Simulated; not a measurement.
# Se2Li4Sr2ZnN2, r2SCAN: a self-consistent calculation at fixed positions

Program: an electronic-structure code (development build), plane waves with its own PAW datasets. The cell is a stack of two films. It was generated, and needn't be a real material.

## Input

Lengths are in Å, energies in eV and positions fractional. Keys for the starting density, mixing and convergence are left out.

```yaml
crystal:
  lattice:
    - [4.107208, -0.004689, -0.0194]
    - [-0.004689, 4.134378, -0.01117]
    - [-0.062663, -0.036081, 13.320423]
  atoms:
    - { symbol: Se, position: [0.329696, 0.175543, 0.185742] }
    - { symbol: Se, position: [0.804992, 0.649681, 0.436836] }
    - { symbol: Li, position: [0.254179, 0.666791, 0.063922] }
    - { symbol: Li, position: [0.793688, 0.144204, 0.321432] }
    - { symbol: Li, position: [0.791729, 0.186421, 0.06498] }
    - { symbol: Li, position: [0.298326, 0.693378, 0.305506] }
    - { symbol: Sr, position: [0.777977, 0.556901, 0.746074] }
    - { symbol: Sr, position: [0.2797, 0.079351, 0.924753] }
    - { symbol: Zn, position: [0.279291, 0.085126, 0.604671] }
    - { symbol: "N", position: [0.76578, 0.537074, 0.921002] }
    - { symbol: "N", position: [0.215943, 0.087955, 0.741481] }
kpoints:
  mp_grid: { grid: [5, 4, 2], shift: [0.5, 0.0, 0.5] }
magnetization:
  spin_polarized: false
scf:
  occupations: { method: methfessel_paxton, width: 0.1013 }
  lower_state_search: "off"
hamiltonian:
  pseudopotentials: { kind: paw }
  xc: r2scan
basis:
  ecutwfc: 500
```

## Result

- Free energy: -22989.1048 eV per cell, -2089.9186 eV per atom (its zero depends on the PAW datasets)
- Energy extrapolated to zero smearing: -22989.1048 eV per cell
- Valence electrons: 86
- k-points at the start of the run: 20
- Spin: not polarised

Electrons near each atom are the smooth valence density's integral over a sphere (radii in Å: Se 1.40, Li 1.40, Sr 1.40, Zn 1.40, N 1.02). The spheres may overlap, only waves up to 11 Å⁻¹ are summed, and the values aren't ionic charges.

| Atom | Electrons |
|---|---|
| Se 1 | 15.14 |
| Se 2 | 14.95 |
| Li 3 | 2.67 |
| Li 4 | 2.70 |
| Li 5 | 2.75 |
| Li 6 | 2.68 |
| Sr 7 | 8.09 |
| Sr 8 | 8.11 |
| Zn 9 | 11.18 |
| N 10 | 4.59 |
| N 11 | 4.72 |

Long-wave Fourier components of the smooth valence density, as its integral over the cell times exp(-iG·r), in electrons:

| h k l | d, Å | Re | Im |
|---|---|---|---|
| 0 0 1 | 13.320 | -2.21 | 0.25 |
| 0 0 2 | 6.660 | -2.58 | -0.81 |
| 0 0 3 | 4.440 | -5.39 | -1.30 |
| 0 1 0 | 4.134 | 5.78 | -7.82 |
| 1 0 0 | 4.107 | -1.86 | -8.41 |
| 0 1 -1 | 3.955 | 5.49 | -12.4 |
| 0 1 1 | 3.942 | 0.91 | -11.3 |
| 1 0 -1 | 3.935 | -4.15 | -14.2 |
| 1 0 1 | 3.914 | -6.49 | -5.33 |
| 0 1 -2 | 3.521 | 13.3 | 27.0 |
| 1 0 -2 | 3.511 | 28.4 | 2.95 |
| 0 1 2 | 3.504 | -22.8 | -3.63 |
| 1 0 2 | 3.481 | -19.0 | 18.4 |
| 0 0 4 | 3.330 | -2.92 | 21.5 |

This state isn't known to be the ground state.
